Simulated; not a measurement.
# Ag2O4Fe2, r2SCAN: a self-consistent calculation at fixed positions

Program: an electronic-structure code (development build), plane waves with its own PAW datasets. The cell is strained, with displaced atoms. It was generated, and needn't be a real material.

## Input

Lengths are in Å, energies in eV and positions fractional. Keys for the starting density, mixing and convergence are left out.

```yaml
crystal:
  lattice:
    - [4.467807, 2.585634, -0.009747]
    - [-1.468731, 2.550061, 0.013893]
    - [-1.503101, 0.862884, 6.002964]
  atoms:
    - { symbol: Ag, position: [0.99946, 0.987679, 6.6e-05] }
    - { symbol: Ag, position: [0.506494, 0.495974, 0.001182] }
    - { symbol: O, position: [0.056361, 0.846791, 0.330124] }
    - { symbol: O, position: [0.558779, 0.33645, 0.329407] }
    - { symbol: O, position: [0.441374, 0.670054, 0.6669] }
    - { symbol: O, position: [0.945861, 0.170715, 0.664864] }
    - { symbol: Fe, position: [0.25158, 0.251719, 0.49952] }
    - { symbol: Fe, position: [0.744684, 0.765744, 0.495029] }
kpoints:
  mp_grid: { grid: [4, 6, 3], shift: [0.5, 0.0, 0.5] }
magnetization:
  spin_polarized: false
scf:
  occupations: { method: methfessel_paxton, width: 0.0341 }
  lower_state_search: "off"
hamiltonian:
  pseudopotentials: { kind: paw }
  xc: r2scan
basis:
  ecutwfc: 500
```

## Result

- Free energy: -26449.9144 eV per cell, -3306.2393 eV per atom (its zero depends on the PAW datasets)
- Energy extrapolated to zero smearing: -26449.9143 eV per cell
- Valence electrons: 94
- k-points at the start of the run: 36
- Spin: not polarised

Electrons near each atom are the smooth valence density's integral over a sphere (radii in Å: Ag 1.40, O 0.95, Fe 1.40). The spheres may overlap, only waves up to 11 Å⁻¹ are summed, and the values aren't ionic charges.

| Atom | Electrons |
|---|---|
| Ag 1 | 18.31 |
| Ag 2 | 18.33 |
| O 3 | 5.73 |
| O 4 | 5.75 |
| O 5 | 5.73 |
| O 6 | 5.71 |
| Fe 7 | 16.36 |
| Fe 8 | 16.35 |

Long-wave Fourier components of the smooth valence density, as the integral over the cell of the density times exp(-iG·r), in electrons:

| h k l | d, Å | Re | Im |
|---|---|---|---|
| 0 0 1 | 5.994 | -6.05 | -0.77 |
| 1 0 0 | 5.107 | -0.49 | 0.64 |
| 1 0 -1 | 4.201 | -0.11 | 0.59 |
| 1 0 1 | 3.635 | 0.98 | 0.77 |
| 0 0 2 | 2.997 | 38.8 | 0.32 |
| 0 1 1 | 2.864 | -1.00 | 0.62 |
| 0 1 0 | 2.852 | 1.16 | 0.42 |
| 1 0 -2 | 2.767 | 0.35 | 0.45 |
| 2 0 0 | 2.554 | 13.4 | -1.40 |
| 1 -1 -1 | 2.532 | 13.4 | -2.21 |
| 1 1 0 | 2.531 | 13.6 | 1.09 |
| 2 0 -1 | 2.483 | 44.6 | -0.65 |
| 1 1 1 | 2.465 | 43.7 | 0.02 |
| 1 -1 0 | 2.450 | 43.7 | -0.06 |

This state isn't known to be the ground state. Spin polarisation was switched off, and a magnetic state may lie much lower.
